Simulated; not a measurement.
# Cd2CaP2PbH2, r2SCAN: a self-consistent calculation at fixed positions

Program: an electronic-structure code (development build), plane waves with its own PAW datasets. The cell is a stack of two films. It was generated, and needn't be a real material.

## Input

Lengths are in Å, energies in eV and positions fractional. Keys for the starting density, mixing and convergence are left out.

```yaml
crystal:
  lattice:
    - [4.039551, -0.005424, -0.039107]
    - [2.024473, -3.411629, 0.010179]
    - [-0.110509, -0.097018, 11.452502]
  atoms:
    - { symbol: Cd, position: [0.068824, 0.242229, 0.358412] }
    - { symbol: Cd, position: [0.400779, 0.57717, 0.169647] }
    - { symbol: Ca, position: [0.752585, 0.900586, 0.607687] }
    - { symbol: P, position: [0.08688, 0.237491, 0.083342] }
    - { symbol: P, position: [0.404946, 0.574188, 0.439461] }
    - { symbol: Pb, position: [0.315963, 0.487846, 0.941695] }
    - { symbol: H, position: [0.307721, 0.487472, 0.764184] }
    - { symbol: H, position: [0.99974, 0.135595, 0.890171] }
kpoints:
  mp_grid: { grid: [5, 5, 2], shift: [0.5, 0.0, 0.5] }
magnetization:
  spin_polarized: false
scf:
  occupations: { method: fermi_dirac }
  lower_state_search: "off"
hamiltonian:
  pseudopotentials: { kind: paw }
  xc: r2scan
basis:
  ecutwfc: 500
```

## Result

- Free energy: -31827.0369 eV per cell, -3978.3796 eV per atom (its zero depends on the PAW datasets)
- Energy extrapolated to zero smearing: -31827.0190 eV per cell
- Valence electrons: 76
- k-points at the start of the run: 25
- Spin: not polarised

Electrons near each atom are the smooth valence density's integral over a sphere (radii in Å: Cd 1.40, Ca 1.40, P 1.39, Pb 1.40, H 0.66). The spheres may overlap, only waves up to 11 Å⁻¹ are summed, and the values aren't ionic charges.

| Atom | Electrons |
|---|---|
| Cd 1 | 18.91 |
| Cd 2 | 18.99 |
| Ca 3 | 8.33 |
| P 4 | 4.84 |
| P 5 | 4.69 |
| Pb 6 | 12.20 |
| H 7 | 0.62 |
| H 8 | 0.59 |

Long-wave Fourier components of the smooth valence density, as its integral over the cell times exp(-iG·r), in electrons:

| h k l | d, Å | Re | Im |
|---|---|---|---|
| 0 0 1 | 11.450 | 2.76 | -23.8 |
| 0 0 2 | 5.725 | 1.22 | 2.58 |
| 0 0 3 | 3.817 | 3.46 | 2.53 |
| 1 1 0 | 3.479 | 10.5 | 0.04 |
| 1 0 0 | 3.470 | -1.47 | -19.8 |
| 0 1 0 | 3.409 | -17.9 | -6.71 |
| 1 0 -1 | 3.345 | 0.28 | -10.8 |
| 1 1 -1 | 3.336 | 28.9 | 19.4 |
| 1 1 1 | 3.322 | -2.82 | 1.20 |
| 1 0 1 | 3.298 | -26.2 | -12.9 |
| 0 1 1 | 3.282 | -23.1 | 16.3 |
| 0 1 -1 | 3.252 | -8.06 | -5.06 |
| 1 0 -2 | 3.002 | -7.79 | -16.5 |
| 1 1 -2 | 2.984 | -16.5 | 15.2 |

This state isn't known to be the ground state.
